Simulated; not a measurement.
# YTe, a composed functional: a self-consistent calculation at fixed positions

Program: an electronic-structure code (development build), plane waves with its own PAW datasets. The cell is a known structure type with other elements put in, at an estimated volume. It was generated, and needn't be a real material.

## Input

Lengths are in Å, energies in eV and positions fractional. Keys for the starting density, mixing and convergence are left out.

```yaml
crystal:
  lattice:
    - [0.0, 3.011672, 3.011672]
    - [3.011672, 0.0, 3.011672]
    - [3.011672, 3.011672, 0.0]
  atoms:
    - { symbol: "Y", position: [0.25, 0.25, 0.25] }
    - { symbol: Te, position: [0.0, 0.0, 0.0] }
kpoints:
  mp_grid: { grid: [3, 3, 3], shift: [0, 0, 0] }
magnetization:
  spin_polarized: false
scf:
  occupations: { method: gaussian, width: 0.0154 }
hamiltonian:
  pseudopotentials: { kind: paw }
  xc:
    exchange: pbe
    correlation: pbe
    exx: { coeff: 0.191, omega: 0.225 }
basis:
  ecutwfc: 420
```

## Result

The hybrid ran on the mesh above. Its free energy and density were then corrected to a 5×5×5 mesh, by adding the change that a PBE run showed between the two meshes.

- Free energy: -10833.7928 eV per cell, -5416.8964 eV per atom (its zero depends on the PAW datasets)
- Valence electrons: 27
- k-points at the start of the run: 4
- Spin: not polarised

Electrons near each atom are the smooth valence density's integral over a sphere (radii in Å: Y 1.40, Te 1.40). The spheres may overlap, only waves up to 11 Å⁻¹ are summed, and the values aren't ionic charges.

| Atom | Electrons |
|---|---|
| Y 1 | 9.34 |
| Te 2 | 14.68 |

Long-wave Fourier components of the smooth valence density, as its integral over the cell times exp(-iG·r), in electrons:

| h k l | d, Å | Re | Im |
|---|---|---|---|
| 0 0 1 | 3.478 | 10.6 | -6.15 |
| 0 1 0 | 3.478 | 10.6 | -6.15 |
| 1 0 0 | 3.478 | 10.6 | -6.15 |
| 1 1 1 | 3.478 | 10.6 | 6.15 |
| 0 1 1 | 3.012 | 4.23 | 0.00 |
| 1 0 1 | 3.012 | 4.23 | 0.00 |
| 1 1 0 | 3.012 | 4.23 | 0.00 |
| 1 2 1 | 2.130 | 9.74 | 0.00 |
| 2 1 1 | 2.130 | 9.74 | 0.00 |
| 0 1 -1 | 2.130 | 9.74 | 0.00 |
| 1 0 -1 | 2.130 | 9.74 | 0.00 |
| 1 1 2 | 2.130 | 9.74 | 0.00 |
| 1 -1 0 | 2.130 | 9.74 | 0.00 |
| 0 1 2 | 1.816 | 5.15 | 2.26 |

This state isn't known to be the ground state.
